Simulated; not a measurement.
# Au2K2F12, r2SCAN: a self-consistent calculation at fixed positions

Program: an electronic-structure code (development build), plane waves with its own PAW datasets. The cell is a known structure type with other elements put in, at an estimated volume. It was generated, and needn't be a real material.

## Input

Lengths are in Å, energies in eV and positions fractional. Keys for the starting density, mixing and convergence are left out.

```yaml
crystal:
  lattice:
    - [5.137259, 0.0, 0.0]
    - [0.0, 5.137259, 0.0]
    - [0.0, 0.0, 9.857508]
  atoms:
    - { symbol: Au, position: [0.0, 0.0, 0.25] }
    - { symbol: Au, position: [0.0, 0.0, 0.75] }
    - { symbol: K, position: [0.5, 0.5, 0.0] }
    - { symbol: K, position: [0.5, 0.5, 0.5] }
    - { symbol: F, position: [0.29, 0.71, 0.25] }
    - { symbol: F, position: [0.71, 0.71, 0.75] }
    - { symbol: F, position: [0.71, 0.29, 0.25] }
    - { symbol: F, position: [0.29, 0.29, 0.75] }
    - { symbol: F, position: [0.28, 0.13, 0.11] }
    - { symbol: F, position: [0.13, 0.72, 0.89] }
    - { symbol: F, position: [0.72, 0.87, 0.11] }
    - { symbol: F, position: [0.87, 0.28, 0.89] }
    - { symbol: F, position: [0.72, 0.13, 0.61] }
    - { symbol: F, position: [0.87, 0.72, 0.39] }
    - { symbol: F, position: [0.28, 0.87, 0.61] }
    - { symbol: F, position: [0.13, 0.28, 0.39] }
kpoints:
  mp_grid: { grid: [4, 4, 2], shift: [0.5, 0.5, 0.5] }
magnetization:
  spin_polarized: false
scf:
  occupations: { method: fermi_dirac }
  lower_state_search: "off"
hamiltonian:
  pseudopotentials: { kind: paw }
  xc: r2scan
basis:
  ecutwfc: 500
```

## Result

- Free energy: -39114.6432 eV per cell, -2444.6652 eV per atom (its zero depends on the PAW datasets)
- Energy extrapolated to zero smearing: -39114.6318 eV per cell
- Valence electrons: 140
- k-points at the start of the run: 3
- Spin: not polarised

Electrons near each atom are the smooth valence density's integral over a sphere (radii in Å: Au 1.40, K 1.40, F 0.96). The spheres may overlap, only waves up to 11 Å⁻¹ are summed, and the values aren't ionic charges.

| Atom | Electrons |
|---|---|
| Au 1 | 17.51 |
| Au 2 | 17.51 |
| K 3 | 7.87 |
| K 4 | 7.87 |
| F 5 | 6.57 |
| F 6 | 6.57 |
| F 7 | 6.57 |
| F 8 | 6.57 |
| F 9 | 6.58 |
| F 10 | 6.58 |
| F 11 | 6.58 |
| F 12 | 6.58 |
| F 13 | 6.58 |
| F 14 | 6.58 |
| F 15 | 6.58 |
| F 16 | 6.58 |

Long-wave Fourier components of the smooth valence density, as the integral over the cell of the density times exp(-iG·r), in electrons:

| h k l | d, Å | Re | Im |
|---|---|---|---|
| 0 1 0 | 5.137 | 23.1 | 0.00 |
| 1 0 0 | 5.137 | 23.1 | 0.00 |
| 0 0 2 | 4.929 | -32.6 | 0.00 |
| 1 1 0 | 3.633 | 33.1 | 0.00 |
| 1 -1 0 | 3.633 | 33.1 | 0.00 |
| 0 1 2 | 3.557 | -29.2 | -20.2 |
| 0 1 -2 | 3.557 | -29.2 | 20.2 |
| 1 0 2 | 3.557 | -29.2 | 20.2 |
| 1 0 -2 | 3.557 | -29.2 | -20.2 |
| 1 1 1 | 3.409 | 0.00 | -0.57 |
| 1 1 -1 | 3.409 | 0.00 | 0.57 |
| 1 -1 1 | 3.409 | 0.00 | 0.57 |
| 1 -1 -1 | 3.409 | 0.00 | -0.57 |
| 1 1 2 | 2.924 | -14.4 | 0.00 |

This state isn't known to be the ground state.
